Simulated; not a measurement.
# Zn2Sb2Ca, PBE: a self-consistent calculation at fixed positions

Program: an electronic-structure code (development build), plane waves with its own PAW datasets. The cell is a crystal's, with a point defect. It was generated, and needn't be a real material.

## Input

Lengths are in Å, energies in eV and positions fractional. Keys for the starting density, mixing and convergence are left out.

```yaml
crystal:
  lattice:
    - [4.61775, -0.042937, 0.071786]
    - [-2.34606, 4.018984, -0.039195]
    - [0.12065, -0.006409, 7.518151]
  atoms:
    - { symbol: Zn, position: [0.331796, 0.67447, 0.613579] }
    - { symbol: Zn, position: [0.670589, 0.31398, 0.359663] }
    - { symbol: Sb, position: [0.001882, 0.989523, 0.010977] }
    - { symbol: Sb, position: [0.341378, 0.670734, 0.249692] }
    - { symbol: Ca, position: [0.647619, 0.322224, 0.766187] }
kpoints:
  mp_grid: { grid: [5, 5, 3], shift: [0.5, 0.5, 0.0] }
magnetization:
  spin_polarized: false
scf:
  occupations: { method: fermi_dirac }
  lower_state_search: "off"
hamiltonian:
  pseudopotentials: { kind: paw }
  xc: pbe
basis:
  ecutwfc: 420
```

## Result

- Free energy: -21423.3941 eV per cell, -4284.6788 eV per atom (its zero depends on the PAW datasets)
- Energy extrapolated to zero smearing: -21423.3373 eV per cell
- Valence electrons: 64
- k-points at the start of the run: 38
- Spin: not polarised

Electrons near each atom are the smooth valence density's integral over a sphere (radii in Å: Zn 1.40, Sb 1.40, Ca 1.40). The spheres may overlap, only waves up to 11 Å⁻¹ are summed, and the values aren't ionic charges.

| Atom | Electrons |
|---|---|
| Zn 1 | 11.11 |
| Zn 2 | 11.10 |
| Sb 3 | 13.05 |
| Sb 4 | 13.05 |
| Ca 5 | 8.46 |

Long-wave Fourier components of the smooth valence density, as its integral over the cell times exp(-iG·r), in electrons:

| h k l | d, Å | Re | Im |
|---|---|---|---|
| 0 0 1 | 7.515 | -1.12 | -7.00 |
| 1 -1 0 | 4.030 | -8.72 | 3.10 |
| 0 1 0 | 3.997 | -5.46 | 3.83 |
| 1 0 0 | 3.965 | -8.38 | -3.69 |
| 0 0 2 | 3.758 | -6.93 | -0.12 |
| 1 -1 1 | 3.594 | 21.1 | -0.22 |
| 1 0 1 | 3.546 | 13.8 | 2.69 |
| 0 1 -1 | 3.531 | 12.5 | -2.05 |
| 0 1 1 | 3.527 | 17.7 | 0.68 |
| 1 -1 -1 | 3.510 | 13.3 | -4.83 |
| 1 0 -1 | 3.469 | 17.5 | -0.17 |
| 1 -1 2 | 2.788 | 28.6 | -3.34 |
| 1 0 2 | 2.764 | 1.19 | -1.20 |
| 0 1 -2 | 2.740 | -0.97 | 1.32 |

This state isn't known to be the ground state.
